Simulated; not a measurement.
# Rb2Cl6H, r2SCANh: a self-consistent calculation at fixed positions

Program: an electronic-structure code (development build), plane waves with its own PAW datasets. The cell is a known structure type with other elements put in, at an estimated volume. It was generated, and needn't be a real material.

## Input

Lengths are in Å, energies in eV and positions fractional. Keys for the starting density, mixing and convergence are left out.

```yaml
crystal:
  lattice:
    - [0.0, 4.960891, 4.960891]
    - [4.960891, 0.0, 4.960891]
    - [4.960891, 4.960891, 0.0]
  atoms:
    - { symbol: Rb, position: [0.25, 0.25, 0.25] }
    - { symbol: Rb, position: [0.75, 0.75, 0.75] }
    - { symbol: Cl, position: [0.75979, 0.24021, 0.24021] }
    - { symbol: Cl, position: [0.24021, 0.75979, 0.24021] }
    - { symbol: Cl, position: [0.24021, 0.75979, 0.75979] }
    - { symbol: Cl, position: [0.75979, 0.24021, 0.75979] }
    - { symbol: Cl, position: [0.24021, 0.24021, 0.75979] }
    - { symbol: Cl, position: [0.75979, 0.75979, 0.24021] }
    - { symbol: H, position: [0.0, 0.0, 0.0] }
kpoints:
  mp_grid: { grid: [2, 2, 2], shift: [0, 0, 0] }
magnetization:
  spin_polarized: false
scf:
  occupations: { method: gaussian, width: 0.0732 }
hamiltonian:
  pseudopotentials: { kind: paw }
  xc: r2scanh
basis:
  ecutwfc: 500
```

## Result

The hybrid ran on the mesh above. Its free energy and density were then corrected to a 3×3×3 mesh, by adding the change that an r2SCAN run showed between the two meshes.

- Free energy: -13076.4202 eV per cell, -1452.9356 eV per atom (its zero depends on the PAW datasets)
- Valence electrons: 61
- k-points at the start of the run: 3
- Spin: not polarised

Electrons near each atom are the smooth valence density's integral over a sphere (radii in Å: Rb 1.40, Cl 1.28, H 0.66). The spheres may overlap, only waves up to 11 Å⁻¹ are summed, and the values aren't ionic charges.

| Atom | Electrons |
|---|---|
| Rb 1 | 7.44 |
| Rb 2 | 7.44 |
| Cl 3 | 6.00 |
| Cl 4 | 6.00 |
| Cl 5 | 6.00 |
| Cl 6 | 6.00 |
| Cl 7 | 6.00 |
| Cl 8 | 6.00 |
| H 9 | 0.30 |

Long-wave Fourier components of the smooth valence density, as its integral over the cell times exp(-iG·r), in electrons:

| h k l | d, Å | Re | Im |
|---|---|---|---|
| 0 0 1 | 5.728 | 2.87 | 0.00 |
| 0 1 0 | 5.728 | 2.87 | 0.00 |
| 1 0 0 | 5.728 | 2.87 | 0.00 |
| 1 1 1 | 5.728 | 2.87 | 0.00 |
| 0 1 1 | 4.961 | -1.26 | 0.00 |
| 1 0 1 | 4.961 | -1.26 | 0.00 |
| 1 1 0 | 4.961 | -1.26 | 0.00 |
| 0 1 -1 | 3.508 | 2.07 | 0.00 |
| 1 0 -1 | 3.508 | 2.07 | 0.00 |
| 1 1 2 | 3.508 | 2.07 | 0.00 |
| 1 2 1 | 3.508 | 2.07 | 0.00 |
| 1 -1 0 | 3.508 | 2.07 | 0.00 |
| 2 1 1 | 3.508 | 2.07 | 0.00 |
| 0 1 2 | 2.991 | -0.03 | 0.00 |

This state isn't known to be the ground state.
